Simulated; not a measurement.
# Ni2P2Tb, r2SCAN: a self-consistent calculation at fixed positions

Program: an electronic-structure code (development build), plane waves with its own PAW datasets. The cell is a known structure type with other elements put in, then strained and with its atoms displaced. It was generated, and needn't be a real material.

## Input

Lengths are in Å, energies in eV and positions fractional. Keys for the starting density, mixing and convergence are left out.

```yaml
crystal:
  lattice:
    - [-0.027614, 4.156461, 0.057652]
    - [4.135402, -0.027614, -0.03951]
    - [2.102081, 1.99411, -4.762012]
  atoms:
    - { symbol: Ni, position: [0.710568, 0.270683, 0.502592] }
    - { symbol: Ni, position: [0.244755, 0.78238, 0.511389] }
    - { symbol: P, position: [0.357268, 0.337798, 0.236039] }
    - { symbol: P, position: [0.622031, 0.654455, 0.74941] }
    - { symbol: Tb, position: [0.00646, 0.970325, 0.999481] }
kpoints:
  mp_grid: { grid: [5, 5, 4], shift: [0.0, 0.0, 0.0] }
magnetization:
  spin_polarized: false
scf:
  occupations: { method: fermi_dirac }
  lower_state_search: standard
hamiltonian:
  pseudopotentials: { kind: paw }
  xc: r2scan
basis:
  ecutwfc: 500
```

## Result

- Free energy: -23164.6039 eV per cell, -4632.9208 eV per atom (its zero depends on the PAW datasets)
- Energy extrapolated to zero smearing: -23164.5168 eV per cell
- Valence electrons: 65
- k-points at the start of the run: 51
- Spin: not polarised

Electrons near each atom are the smooth valence density's integral over a sphere (radii in Å: Ni 1.38, P 1.39, Tb 1.40). The spheres may overlap, only waves up to 11 Å⁻¹ are summed, and the values aren't ionic charges.

| Atom | Electrons |
|---|---|
| Ni 1 | 17.74 |
| Ni 2 | 17.88 |
| P 3 | 4.81 |
| P 4 | 4.76 |
| Tb 5 | 16.77 |

Long-wave Fourier components of the smooth valence density, as the integral over the cell of the density times exp(-iG·r), in electrons:

| h k l | d, Å | Re | Im |
|---|---|---|---|
| 0 0 1 | 4.769 | -16.6 | 1.46 |
| 1 0 0 | 3.849 | 6.79 | -1.27 |
| 0 1 1 | 3.821 | 6.84 | 2.68 |
| 1 0 1 | 3.770 | 13.5 | -0.57 |
| 0 1 0 | 3.767 | 11.5 | 2.26 |
| 1 -1 0 | 2.950 | -11.3 | -10.7 |
| 1 1 1 | 2.912 | -12.2 | 4.01 |
| 1 0 -1 | 2.560 | 13.8 | -0.04 |
| 1 -1 -1 | 2.548 | 33.7 | 6.32 |
| 0 1 2 | 2.544 | 13.1 | 1.45 |
| 0 1 -1 | 2.497 | 11.2 | 1.78 |
| 1 1 0 | 2.492 | 33.6 | 0.72 |
| 1 0 2 | 2.491 | 7.10 | -0.34 |
| 1 1 2 | 2.478 | 34.3 | -1.16 |

This state isn't known to be the ground state. Spin polarisation was switched off, and a magnetic state may lie much lower.
